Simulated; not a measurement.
# Sr4CdFeF2O6, r2SCAN: a self-consistent calculation at fixed positions

Program: an electronic-structure code (development build), plane waves with its own PAW datasets. The cell is a crystal's, with a point defect. It was generated, and needn't be a real material.

## Input

Lengths are in Å, energies in eV and positions fractional. Keys for the starting density, mixing and convergence are left out.

```yaml
crystal:
  lattice:
    - [3.89679, 0.004307, 0.004688]
    - [0.004307, 3.897181, 0.00127]
    - [0.015973, 0.004327, 13.274347]
  atoms:
    - { symbol: Sr, position: [0.260156, 0.189266, 0.125469] }
    - { symbol: Sr, position: [0.782642, 0.706207, 0.877188] }
    - { symbol: Sr, position: [0.21362, 0.327377, 0.385788] }
    - { symbol: Sr, position: [0.766132, 0.782184, 0.626893] }
    - { symbol: Cd, position: [0.765715, 0.76741, 0.272593] }
    - { symbol: Fe, position: [0.304194, 0.299649, 0.725846] }
    - { symbol: F, position: [0.745586, 0.785439, 0.048087] }
    - { symbol: F, position: [0.264799, 0.265767, 0.929827] }
    - { symbol: O, position: [0.261945, 0.739668, 0.234572] }
    - { symbol: O, position: [0.725014, 0.238647, 0.246823] }
    - { symbol: O, position: [0.772656, 0.267667, 0.756492] }
    - { symbol: O, position: [0.22008, 0.801707, 0.748722] }
    - { symbol: O, position: [0.724434, 0.734009, 0.409067] }
    - { symbol: O, position: [0.237897, 0.247731, 0.594554] }
kpoints:
  mp_grid: { grid: [5, 5, 2], shift: [0.0, 0.0, 0.0] }
magnetization:
  spin_polarized: false
scf:
  occupations: { method: fermi_dirac }
  lower_state_search: "off"
hamiltonian:
  pseudopotentials: { kind: paw }
  xc: r2scan
total_charge: -2
basis:
  ecutwfc: 500
```

## Result

- Free energy: -31994.7528 eV per cell, -2285.3395 eV per atom (its zero depends on the PAW datasets)
- Energy extrapolated to zero smearing: -31994.7330 eV per cell
- Valence electrons: 128
- k-points at the start of the run: 26
- Spin: not polarised

Electrons near each atom are the smooth valence density's integral over a sphere (radii in Å: Sr 1.40, Cd 1.40, Fe 1.40, F 0.96, O 0.95). The spheres may overlap, only waves up to 11 Å⁻¹ are summed, and the values aren't ionic charges.

| Atom | Electrons |
|---|---|
| Sr 1 | 8.23 |
| Sr 2 | 8.23 |
| Sr 3 | 8.15 |
| Sr 4 | 8.19 |
| Cd 5 | 20.29 |
| Fe 6 | 16.84 |
| F 7 | 6.75 |
| F 8 | 6.73 |
| O 9 | 5.88 |
| O 10 | 5.89 |
| O 11 | 5.80 |
| O 12 | 5.77 |
| O 13 | 5.82 |
| O 14 | 5.74 |

Long-wave Fourier components of the smooth valence density, as its integral over the cell times exp(-iG·r), in electrons:

| h k l | d, Å | Re | Im |
|---|---|---|---|
| 0 0 1 | 13.274 | -1.68 | -2.35 |
| 0 0 2 | 6.637 | -39.3 | 0.82 |
| 0 0 3 | 4.425 | 16.8 | 3.03 |
| 0 1 0 | 3.897 | -1.89 | 3.70 |
| 1 0 0 | 3.897 | -0.65 | 3.42 |
| 1 0 1 | 3.741 | 20.1 | -1.70 |
| 0 1 1 | 3.740 | 25.0 | -4.73 |
| 0 1 -1 | 3.739 | -18.8 | 4.85 |
| 1 0 -1 | 3.737 | -21.5 | 1.68 |
| 1 0 2 | 3.364 | -8.53 | 0.14 |
| 0 1 2 | 3.362 | -6.63 | -8.99 |
| 0 1 -2 | 3.360 | 8.86 | 5.16 |
| 1 0 -2 | 3.357 | 11.5 | -4.81 |
| 0 0 4 | 3.319 | 14.7 | 3.41 |

This state isn't known to be the ground state.
